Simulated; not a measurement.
# Sn2Ni2Co2, r2SCAN: a self-consistent calculation at fixed positions

Program: an electronic-structure code (development build), plane waves with its own PAW datasets. The cell is a slab in vacuum. It was generated, and needn't be a real material.

## Input

Lengths are in Å, energies in eV and positions fractional. Keys for the starting density, mixing and convergence are left out.

```yaml
crystal:
  lattice:
    - [4.093491, 0.0, 0.0]
    - [0.038351, 5.026345, 0.0]
    - [0.0, 0.0, 19.64891403]
  atoms:
    - { symbol: Sn, position: [0.775815, 0.198947, 0.54594112] }
    - { symbol: Sn, position: [0.757027, 0.737008, 0.44128843] }
    - { symbol: Ni, position: [0.823811, 0.735813, 0.56740612] }
    - { symbol: Ni, position: [0.752395, 0.208321, 0.43259388] }
    - { symbol: Co, position: [0.269752, 0.007843, 0.49873133] }
    - { symbol: Co, position: [0.258561, 0.499926, 0.48996264] }
kpoints:
  mp_grid: { grid: [5, 4, 1], shift: [0.0, 0.5, 0.0] }
magnetization:
  spin_polarized: false
scf:
  occupations: { method: fermi_dirac }
  lower_state_search: "off"
hamiltonian:
  pseudopotentials: { kind: paw }
  xc: r2scan
efield:
  axis: 3
  dipole_correction: true
  amplitude: 0.059
basis:
  ecutwfc: 500
```

## Result

- Free energy: -34025.2431 eV per cell, -5670.8739 eV per atom (its zero depends on the PAW datasets)
- Energy extrapolated to zero smearing: -34025.0905 eV per cell
- Valence electrons: 98
- k-points at the start of the run: 10
- Spin: not polarised

Electrons near each atom are the smooth valence density's integral over a sphere (radii in Å: Sn 1.40, Ni 1.38, Co 1.39). The spheres may overlap, only waves up to 11 Å⁻¹ are summed, and the values aren't ionic charges.

| Atom | Electrons |
|---|---|
| Sn 1 | 12.66 |
| Sn 2 | 12.53 |
| Ni 3 | 17.54 |
| Ni 4 | 17.83 |
| Co 5 | 16.86 |
| Co 6 | 16.65 |

Long-wave Fourier components of the smooth valence density, as its integral over the cell times exp(-iG·r), in electrons:

| h k l | d, Å | Re | Im |
|---|---|---|---|
| 0 0 1 | 19.649 | -92.4 | -2.26 |
| 0 0 2 | 9.825 | 76.8 | 4.02 |
| 0 0 3 | 6.550 | -54.9 | -4.99 |
| 0 1 0 | 5.026 | 5.40 | 0.23 |
| 0 0 4 | 4.912 | 31.3 | 5.14 |
| 0 1 1 | 4.870 | -11.0 | -0.01 |
| 0 1 -1 | 4.870 | 0.88 | 0.24 |
| 0 1 2 | 4.475 | 14.5 | -0.99 |
| 0 1 -2 | 4.475 | -6.34 | -1.07 |
| 1 0 0 | 4.093 | 6.61 | 20.5 |
| 1 0 1 | 4.007 | -5.41 | -13.7 |
| 1 0 -1 | 4.007 | -6.29 | -19.8 |
| 0 1 3 | 3.987 | -15.1 | 2.66 |
| 0 1 -3 | 3.987 | 9.70 | 1.81 |

This state isn't known to be the ground state.
